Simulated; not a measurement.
# O4Au2Sn2Na4, r2SCAN with spin-orbit coupling: a self-consistent calculation at fixed positions

Program: an electronic-structure code (development build), plane waves with its own PAW datasets. The cell is a known structure type with other elements put in, at an estimated volume. It was generated, and needn't be a real material.

## Input

Lengths are in Å, energies in eV and positions fractional. Keys for the starting density, mixing and convergence are left out.

```yaml
crystal:
  lattice:
    - [10.021221, 0.0, 0.0]
    - [0.0, 5.346736, 0.0]
    - [0.0, 0.0, 3.908433]
  atoms:
    - { symbol: O, position: [0.1442, 0.753, 0.0] }
    - { symbol: O, position: [0.8558, 0.247, 0.0] }
    - { symbol: O, position: [0.6442, 0.747, 0.5] }
    - { symbol: O, position: [0.3558, 0.253, 0.5] }
    - { symbol: Au, position: [0.0, 0.0, 0.0] }
    - { symbol: Au, position: [0.5, 0.5, 0.5] }
    - { symbol: Sn, position: [0.0, 0.5, 0.5] }
    - { symbol: Sn, position: [0.5, 0.0, 0.0] }
    - { symbol: Na, position: [0.2648, 0.3996, 0.0] }
    - { symbol: Na, position: [0.7352, 0.6004, 0.0] }
    - { symbol: Na, position: [0.7648, 0.1004, 0.5] }
    - { symbol: Na, position: [0.2352, 0.8996, 0.5] }
kpoints:
  mp_grid: { grid: [2, 4, 5], shift: [0.0, 0.5, 0.0] }
magnetization:
  noncollinear: true
  spin_orbit: true
scf:
  occupations: { method: cold, width: 0.0816 }
hamiltonian:
  pseudopotentials: { kind: paw_fr }
  xc: r2scan
basis:
  ecutwfc: 500
```

## Result

- Free energy: -46561.3848 eV per cell, -3880.1154 eV per atom (its zero depends on the PAW datasets)
- Energy extrapolated to zero smearing: -46561.3866 eV per cell
- Valence electrons: 126
- k-points at the start of the run: 12
- Spin: spinor wavefunctions, with every site's spin moment under 0.01 μB

Electrons near each atom are the smooth valence density's integral over a sphere (radii in Å: O 0.95, Au 1.40, Sn 1.40, Na 1.40). The spheres may overlap, only waves up to 11 Å⁻¹ are summed, and the values aren't ionic charges.

| Atom | Electrons |
|---|---|
| O 1 | 5.65 |
| O 2 | 5.65 |
| O 3 | 5.65 |
| O 4 | 5.65 |
| Au 5 | 18.15 |
| Au 6 | 18.15 |
| Sn 7 | 11.97 |
| Sn 8 | 11.97 |
| Na 9 | 8.46 |
| Na 10 | 8.46 |
| Na 11 | 8.46 |
| Na 12 | 8.46 |

Long-wave Fourier components of the smooth valence density, as its integral over the cell times exp(-iG·r), in electrons:

| h k l | d, Å | Re | Im |
|---|---|---|---|
| 2 0 0 | 5.011 | 17.6 | 0.00 |
| 1 1 0 | 4.717 | 11.8 | 0.00 |
| 1 -1 0 | 4.717 | 11.8 | 0.00 |
| 2 1 0 | 3.656 | 22.4 | 0.00 |
| 2 -1 0 | 3.656 | -22.4 | 0.00 |
| 1 0 1 | 3.641 | 17.8 | 0.00 |
| 1 0 -1 | 3.641 | 17.8 | 0.00 |
| 0 1 1 | 3.155 | 19.5 | 0.00 |
| 0 1 -1 | 3.155 | 19.5 | 0.00 |
| 1 1 1 | 3.010 | -1.29 | 0.00 |
| 1 1 -1 | 3.010 | -1.29 | 0.00 |
| 1 -1 1 | 3.010 | 1.29 | 0.00 |
| 1 -1 -1 | 3.010 | 1.29 | 0.00 |
| 3 1 0 | 2.833 | 0.93 | 0.00 |

This state isn't known to be the ground state.
